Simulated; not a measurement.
# N4Cd2Br4, LDA: a self-consistent calculation at fixed positions

Program: an electronic-structure code (development build), plane waves with its own PAW datasets. The cell is a crystal's, with a point defect. It was generated, and needn't be a real material.

## Input

Lengths are in Å, energies in eV and positions fractional. Keys for the starting density, mixing and convergence are left out.

```yaml
crystal:
  lattice:
    - [4.336934, 4.373013, -0.0814]
    - [4.385068, -4.421147, 0.132223]
    - [-0.049099, 0.206377, -8.422167]
  atoms:
    - { symbol: "N", position: [0.997177, 0.968268, 0.010293] }
    - { symbol: Cd, position: [0.008662, 0.001904, 0.517334] }
    - { symbol: Cd, position: [0.203773, 0.767169, 0.002583] }
    - { symbol: "N", position: [0.237769, 0.766326, 0.501077] }
    - { symbol: "N", position: [0.732939, 0.221733, 0.005911] }
    - { symbol: "N", position: [0.782306, 0.239445, 0.486102] }
    - { symbol: Br, position: [0.235778, 0.214101, 0.231215] }
    - { symbol: Br, position: [0.236011, 0.217842, 0.737244] }
    - { symbol: Br, position: [0.751968, 0.775993, 0.227448] }
    - { symbol: Br, position: [0.731898, 0.761006, 0.723185] }
kpoints:
  mp_grid: { grid: [3, 3, 2], shift: [0.0, 0.5, 0.0] }
magnetization:
  spin_polarized: false
scf:
  occupations: { method: gaussian, width: 0.0799 }
  lower_state_search: "off"
hamiltonian:
  pseudopotentials: { kind: paw }
  xc: lda
basis:
  ecutwfc: 420
```

## Result

- Free energy: -28479.8702 eV per cell, -2847.9870 eV per atom (its zero depends on the PAW datasets)
- Energy extrapolated to zero smearing: -28479.8141 eV per cell
- Valence electrons: 88
- k-points at the start of the run: 10
- Spin: not polarised

Electrons near each atom are the smooth valence density's integral over a sphere (radii in Å: N 1.02, Cd 1.40, Br 1.40). The spheres may overlap, only waves up to 11 Å⁻¹ are summed, and the values aren't ionic charges.

| Atom | Electrons |
|---|---|
| N 1 | 4.44 |
| Cd 2 | 18.92 |
| Cd 3 | 18.90 |
| N 4 | 4.22 |
| N 5 | 3.97 |
| N 6 | 4.18 |
| Br 7 | 5.78 |
| Br 8 | 5.85 |
| Br 9 | 5.76 |
| Br 10 | 5.80 |

Long-wave Fourier components of the smooth valence density, as its integral over the cell times exp(-iG·r), in electrons:

| h k l | d, Å | Re | Im |
|---|---|---|---|
| 0 0 1 | 8.414 | -0.03 | 0.92 |
| 0 1 0 | 6.223 | 29.5 | 14.0 |
| 1 0 0 | 6.157 | 28.5 | -13.4 |
| 0 1 -1 | 5.108 | -10.3 | 12.3 |
| 1 0 1 | 5.032 | -8.66 | -10.3 |
| 1 0 -1 | 4.908 | -9.48 | -11.8 |
| 0 1 1 | 4.904 | -10.7 | 14.0 |
| 1 -1 0 | 4.393 | 11.4 | -6.79 |
| 1 1 0 | 4.361 | 30.0 | 1.01 |
| 0 0 2 | 4.207 | 30.1 | -8.57 |
| 1 -1 1 | 3.974 | -22.3 | -4.10 |
| 1 1 -1 | 3.889 | -1.60 | 5.72 |
| 1 1 1 | 3.854 | 0.38 | 6.90 |
| 1 -1 -1 | 3.819 | -21.5 | -8.27 |

This state isn't known to be the ground state.
